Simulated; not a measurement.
# Na2As4In2K4, PBE: a self-consistent calculation at fixed positions

Program: an electronic-structure code (development build), plane waves with its own PAW datasets. The cell is strained, with displaced atoms. It was generated, and needn't be a real material.

## Input

Lengths are in Å, energies in eV and positions fractional. Keys for the starting density, mixing and convergence are left out.

```yaml
crystal:
  lattice:
    - [-0.001138, -0.066394, 6.953738]
    - [6.965402, -0.002461, -0.001136]
    - [3.480492, 8.017981, -3.55226]
  atoms:
    - { symbol: Na, position: [0.232674, 0.94941, 0.026906] }
    - { symbol: Na, position: [0.78963, 0.014327, 0.015579] }
    - { symbol: As, position: [0.614395, 0.620411, 0.195873] }
    - { symbol: As, position: [0.415551, 0.390141, 0.795849] }
    - { symbol: As, position: [0.881956, 0.834709, 0.777562] }
    - { symbol: As, position: [0.075385, 0.206976, 0.182167] }
    - { symbol: In, position: [0.734534, 0.528713, 0.988959] }
    - { symbol: In, position: [0.258744, 0.482509, 0.002571] }
    - { symbol: K, position: [0.79022, 0.413271, 0.679932] }
    - { symbol: K, position: [0.160739, 0.616747, 0.346794] }
    - { symbol: K, position: [0.660266, 0.061697, 0.349918] }
    - { symbol: K, position: [0.299905, 0.941034, 0.63665] }
kpoints:
  mp_grid: { grid: [3, 3, 3], shift: [0.0, 0.0, 0.5] }
magnetization:
  spin_polarized: false
scf:
  occupations: { method: fermi_dirac }
  lower_state_search: "off"
hamiltonian:
  pseudopotentials: { kind: paw }
  xc: pbe
basis:
  ecutwfc: 420
```

## Result

- Free energy: -39749.4219 eV per cell, -3312.4518 eV per atom (its zero depends on the PAW datasets)
- Energy extrapolated to zero smearing: -39749.4183 eV per cell
- Valence electrons: 140
- k-points at the start of the run: 14
- Spin: not polarised

Electrons near each atom are the smooth valence density's integral over a sphere (radii in Å: Na 1.40, As 1.40, In 1.40, K 1.40). The spheres may overlap, only waves up to 11 Å⁻¹ are summed, and the values aren't ionic charges.

| Atom | Electrons |
|---|---|
| Na 1 | 8.28 |
| Na 2 | 8.34 |
| As 3 | 13.97 |
| As 4 | 13.96 |
| As 5 | 13.91 |
| As 6 | 14.01 |
| In 7 | 11.46 |
| In 8 | 11.36 |
| K 9 | 7.84 |
| K 10 | 7.81 |
| K 11 | 7.81 |
| K 12 | 7.81 |

Long-wave Fourier components of the smooth valence density, as the integral over the cell of the density times exp(-iG·r), in electrons:

| h k l | d, Å | Re | Im |
|---|---|---|---|
| 0 0 1 | 7.985 | 39.6 | 0.02 |
| 1 0 -1 | 6.419 | 4.42 | 4.60 |
| 0 1 0 | 6.386 | -14.3 | 2.89 |
| 0 1 1 | 6.383 | -15.8 | -2.99 |
| 1 0 0 | 6.331 | 0.90 | 5.02 |
| 1 -1 -1 | 4.922 | 1.55 | -1.35 |
| 1 1 0 | 4.920 | 7.08 | -0.39 |
| 1 0 -2 | 4.266 | 3.22 | -2.90 |
| 0 1 -1 | 4.231 | -6.99 | 0.00 |
| 0 1 2 | 4.228 | 0.17 | -4.09 |
| 1 1 -1 | 4.215 | 27.4 | -7.66 |
| 1 -1 -2 | 4.214 | -21.3 | 7.16 |
| 1 0 1 | 4.189 | -0.30 | -1.75 |
| 1 -1 0 | 4.166 | 27.8 | 0.28 |

This state isn't known to be the ground state.
